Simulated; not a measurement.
# InNSc3, a composed functional: a self-consistent calculation at fixed positions

Program: an electronic-structure code (development build), plane waves with its own PAW datasets. The cell is strained, with displaced atoms. It was generated, and needn't be a real material.

## Input

Lengths are in Å, energies in eV and positions fractional. Keys for the starting density, mixing and convergence are left out.

```yaml
crystal:
  lattice:
    - [4.36639, -0.024476, 0.014155]
    - [-0.024476, 4.405026, -0.023752]
    - [0.014155, -0.023752, 4.449279]
  atoms:
    - { symbol: In, position: [0.016703, 0.98934, 0.008551] }
    - { symbol: "N", position: [0.496035, 0.509813, 0.51246] }
    - { symbol: Sc, position: [0.497215, 0.487528, 0.028977] }
    - { symbol: Sc, position: [0.007243, 0.49892, 0.51566] }
    - { symbol: Sc, position: [0.475599, 0.983054, 0.447462] }
kpoints:
  mp_grid: { grid: [4, 4, 4], shift: [0.0, 0.0, 0.0] }
magnetization:
  spin_polarized: false
scf:
  occupations: { method: fermi_dirac }
  lower_state_search: "off"
hamiltonian:
  pseudopotentials: { kind: paw }
  xc: { exchange: pbe, correlation: pbe }
basis:
  ecutwfc: 420
```

## Result

- Free energy: -12394.2530 eV per cell, -2478.8506 eV per atom (its zero depends on the PAW datasets)
- Energy extrapolated to zero smearing: -12394.2086 eV per cell
- Valence electrons: 51
- k-points at the start of the run: 36
- Spin: not polarised

Electrons near each atom are the smooth valence density's integral over a sphere (radii in Å: In 1.40, N 1.02, Sc 1.40). The spheres may overlap, only waves up to 11 Å⁻¹ are summed, and the values aren't ionic charges.

| Atom | Electrons |
|---|---|
| In 1 | 11.72 |
| N 2 | 4.96 |
| Sc 3 | 9.79 |
| Sc 4 | 9.80 |
| Sc 5 | 9.84 |

Long-wave Fourier components of the smooth valence density, as its integral over the cell times exp(-iG·r), in electrons:

| h k l | d, Å | Re | Im |
|---|---|---|---|
| 0 0 1 | 4.449 | -2.20 | -3.61 |
| 0 1 0 | 4.405 | -2.56 | 1.11 |
| 1 0 0 | 4.366 | -2.50 | -2.93 |
| 0 1 -1 | 3.147 | 5.22 | 1.44 |
| 1 0 1 | 3.126 | 4.16 | 3.63 |
| 1 -1 0 | 3.118 | 4.76 | -1.37 |
| 0 1 1 | 3.114 | 5.46 | -3.08 |
| 1 0 -1 | 3.106 | 4.89 | -2.82 |
| 1 1 0 | 3.084 | 5.02 | -1.23 |
| 1 -1 1 | 2.568 | 19.1 | -1.61 |
| 1 -1 -1 | 2.539 | 19.4 | -1.86 |
| 1 1 -1 | 2.538 | 19.4 | 1.42 |
| 1 1 1 | 2.531 | 18.6 | 1.56 |
| 0 0 2 | 2.224 | 20.6 | -0.67 |

This state isn't known to be the ground state.
